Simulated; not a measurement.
# La2Si4Al2, r2SCAN: a self-consistent calculation at fixed positions

Program: an electronic-structure code (development build), plane waves with its own PAW datasets. The cell is a slab in vacuum. It was generated, and needn't be a real material.

## Input

Lengths are in Å, energies in eV and positions fractional. Keys for the starting density, mixing and convergence are left out.

```yaml
crystal:
  lattice:
    - [7.355374, 0.0, 0.0]
    - [3.675601, 11.635628, 0.0]
    - [0.0, 0.0, 18.57785117]
  atoms:
    - { symbol: La, position: [0.318285, 0.816089, 0.52166271] }
    - { symbol: La, position: [0.188355, 0.206176, 0.48141908] }
    - { symbol: Si, position: [0.602417, 0.993811, 0.49230229] }
    - { symbol: Si, position: [0.880353, 0.004209, 0.51797166] }
    - { symbol: Si, position: [0.752498, 0.653398, 0.54246592] }
    - { symbol: Si, position: [0.747916, 0.337322, 0.45753408] }
    - { symbol: Al, position: [0.400323, 0.407091, 0.45782152] }
    - { symbol: Al, position: [0.077837, 0.608084, 0.54177494] }
kpoints:
  mp_grid: { grid: [3, 2, 1], shift: [0.5, 0.0, 0.0] }
magnetization:
  spin_polarized: false
scf:
  occupations: { method: fermi_dirac, width: 0.0123 }
  lower_state_search: "off"
hamiltonian:
  pseudopotentials: { kind: paw }
  xc: r2scan
efield:
  axis: 3
  dipole_correction: true
  amplitude: -0.192
basis:
  ecutwfc: 500
```

## Result

- Free energy: -16154.4727 eV per cell, -2019.3091 eV per atom (its zero depends on the PAW datasets)
- Energy extrapolated to zero smearing: -16154.4687 eV per cell
- Valence electrons: 44
- k-points at the start of the run: 4
- Spin: not polarised

Electrons near each atom are the smooth valence density's integral over a sphere (radii in Å: La 1.40, Si 1.40, Al 1.40). The spheres may overlap, only waves up to 11 Å⁻¹ are summed, and the values aren't ionic charges.

| Atom | Electrons |
|---|---|
| La 1 | 8.04 |
| La 2 | 8.06 |
| Si 3 | 3.13 |
| Si 4 | 3.08 |
| Si 5 | 2.94 |
| Si 6 | 2.85 |
| Al 7 | 1.76 |
| Al 8 | 1.84 |

Long-wave Fourier components of the smooth valence density, as its integral over the cell times exp(-iG·r), in electrons:

| h k l | d, Å | Re | Im |
|---|---|---|---|
| 0 0 1 | 18.578 | -41.8 | 0.56 |
| 0 1 0 | 11.636 | 5.56 | -0.30 |
| 0 1 1 | 9.861 | -10.4 | 0.76 |
| 0 1 -1 | 9.861 | -1.00 | -0.10 |
| 0 0 2 | 9.289 | 36.0 | -0.95 |
| 0 1 2 | 7.259 | 14.3 | -1.18 |
| 0 1 -2 | 7.259 | -2.31 | 0.40 |
| 1 0 0 | 7.014 | -0.38 | -6.74 |
| 1 1 0 | 7.013 | -1.35 | -6.75 |
| 1 0 1 | 6.562 | 0.28 | 7.20 |
| 1 0 -1 | 6.562 | 0.49 | 6.37 |
| 1 1 1 | 6.561 | 1.47 | 6.76 |
| 1 1 -1 | 6.561 | 1.19 | 6.48 |
| 0 0 3 | 6.193 | -28.2 | 1.11 |

This state isn't known to be the ground state.
